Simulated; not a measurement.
# Ba2CaOsO6, r2SCAN: a self-consistent calculation at fixed positions

Program: an electronic-structure code (development build), plane waves with its own PAW datasets. The cell is disordered. It was generated, and needn't be a real material.

## Input

Lengths are in Å, energies in eV and positions fractional. Keys for the starting density, mixing and convergence are left out.

```yaml
crystal:
  lattice:
    - [5.145269, 0.019641, 1.295205]
    - [0.882829, 5.151422, 0.568297]
    - [-1.516332, -0.442482, 5.680078]
  atoms:
    - { symbol: Ba, position: [0.278779, 0.670987, 0.279352] }
    - { symbol: Ba, position: [0.643051, 0.096361, 0.042755] }
    - { symbol: Ca, position: [0.931708, 0.537075, 0.825954] }
    - { symbol: Os, position: [0.010779, 0.22463, 0.423707] }
    - { symbol: O, position: [0.134162, 0.110333, 0.987087] }
    - { symbol: O, position: [0.356182, 0.438876, 0.674632] }
    - { symbol: O, position: [0.514901, 0.882761, 0.661568] }
    - { symbol: O, position: [0.27771, 0.144923, 0.73047] }
    - { symbol: O, position: [0.769381, 0.809759, 0.479081] }
    - { symbol: O, position: [0.101504, 0.905457, 0.718616] }
kpoints:
  mp_grid: { grid: [4, 4, 3], shift: [0.5, 0.5, 0.0] }
magnetization:
  spin_polarized: false
scf:
  occupations: { method: gaussian, width: 0.1066 }
  lower_state_search: "off"
hamiltonian:
  pseudopotentials: { kind: paw }
  xc: r2scan
basis:
  ecutwfc: 500
```

## Result

- Free energy: -28542.6255 eV per cell, -2854.2625 eV per atom (its zero depends on the PAW datasets)
- Energy extrapolated to zero smearing: -28542.6034 eV per cell
- Valence electrons: 82
- k-points at the start of the run: 24
- Spin: not polarised

Electrons near each atom are the smooth valence density's integral over a sphere (radii in Å: Ba 1.40, Ca 1.40, Os 1.40, O 0.95). The spheres may overlap, only waves up to 11 Å⁻¹ are summed, and the values aren't ionic charges.

| Atom | Electrons |
|---|---|
| Ba 1 | 7.43 |
| Ba 2 | 7.44 |
| Ca 3 | 8.55 |
| Os 4 | 14.51 |
| O 5 | 5.54 |
| O 6 | 5.51 |
| O 7 | 5.45 |
| O 8 | 5.52 |
| O 9 | 5.42 |
| O 10 | 5.51 |

Long-wave Fourier components of the smooth valence density, as the integral over the cell of the density times exp(-iG·r), in electrons:

| h k l | d, Å | Re | Im |
|---|---|---|---|
| 0 0 1 | 5.895 | -10.2 | 12.3 |
| 1 0 0 | 5.206 | 13.9 | -9.99 |
| 0 1 0 | 5.158 | 9.64 | -7.04 |
| 1 1 0 | 4.078 | -7.24 | -9.31 |
| 1 0 -1 | 3.926 | -8.97 | 2.45 |
| 0 1 -1 | 3.901 | 3.39 | -2.51 |
| 1 0 1 | 3.878 | 1.26 | -1.27 |
| 0 1 1 | 3.863 | -1.29 | -1.39 |
| 1 1 -1 | 3.382 | 0.86 | 15.1 |
| 1 -1 0 | 3.355 | 5.04 | 8.38 |
| 1 1 1 | 3.327 | 0.35 | -5.36 |
| 0 0 2 | 2.947 | -2.50 | 3.10 |
| 1 -1 -1 | 2.918 | -18.6 | -14.9 |
| 1 -1 1 | 2.914 | 4.76 | -8.39 |

This state isn't known to be the ground state.
